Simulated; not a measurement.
# ZrS, a composed functional: a self-consistent calculation at fixed positions

Program: an electronic-structure code (development build), plane waves with its own PAW datasets. The cell is strained, with displaced atoms. It was generated, and needn't be a real material.

## Input

Lengths are in Å, energies in eV and positions fractional. Keys for the starting density, mixing and convergence are left out.

```yaml
crystal:
  lattice:
    - [0.005161, 2.574474, 2.587845]
    - [2.567937, 0.010144, 2.582862]
    - [2.55045, 2.552004, 0.027631]
  atoms:
    - { symbol: Zr, position: [0.013481, 0.987367, 0.028973] }
    - { symbol: S, position: [0.49336, 0.483922, 0.496493] }
kpoints:
  mp_grid: { grid: [4, 4, 4], shift: [0, 0, 0] }
magnetization:
  spin_polarized: false
scf:
  occupations: { method: fermi_dirac }
hamiltonian:
  pseudopotentials: { kind: paw }
  xc:
    exchange: hjs_pbesol
    correlation: pbesol
    exx: { coeff: 0.2, omega: 0.163 }
basis:
  ecutwfc: 420
```

## Result

The hybrid ran on the mesh above. Its free energy and density were then corrected to a 6×6×6 mesh, by adding the change that a PBEsol run showed between the two meshes.

- Free energy: -5035.0567 eV per cell, -2517.5283 eV per atom (its zero depends on the PAW datasets)
- Valence electrons: 18
- k-points at the start of the run: 36
- Spin: not polarised

Electrons near each atom are the smooth valence density's integral over a sphere (radii in Å: Zr 1.40, S 1.32). The spheres may overlap, only waves up to 11 Å⁻¹ are summed, and the values aren't ionic charges.

| Atom | Electrons |
|---|---|
| Zr 1 | 10.27 |
| S 2 | 5.79 |

Long-wave Fourier components of the smooth valence density, as its integral over the cell times exp(-iG·r), in electrons:

| h k l | d, Å | Re | Im |
|---|---|---|---|
| 1 1 1 | 2.975 | 3.19 | -1.57 |
| 1 0 0 | 2.967 | 3.23 | -0.62 |
| 0 1 0 | 2.959 | 3.24 | 0.20 |
| 0 0 1 | 2.932 | 3.12 | -1.13 |
| 1 1 0 | 2.571 | 6.71 | 0.24 |
| 1 0 1 | 2.558 | 6.48 | -1.15 |
| 0 1 1 | 2.557 | 6.61 | -0.26 |
| 2 1 1 | 1.825 | 2.93 | -0.56 |
| 1 2 1 | 1.821 | 3.00 | -0.13 |
| 1 -1 0 | 1.813 | 2.94 | -0.43 |
| 1 0 -1 | 1.805 | 2.94 | 0.25 |
| 1 1 2 | 1.804 | 2.76 | -0.78 |
| 0 1 -1 | 1.802 | 2.83 | 0.66 |
| 2 2 1 | 1.558 | 1.58 | -0.34 |

This state isn't known to be the ground state.
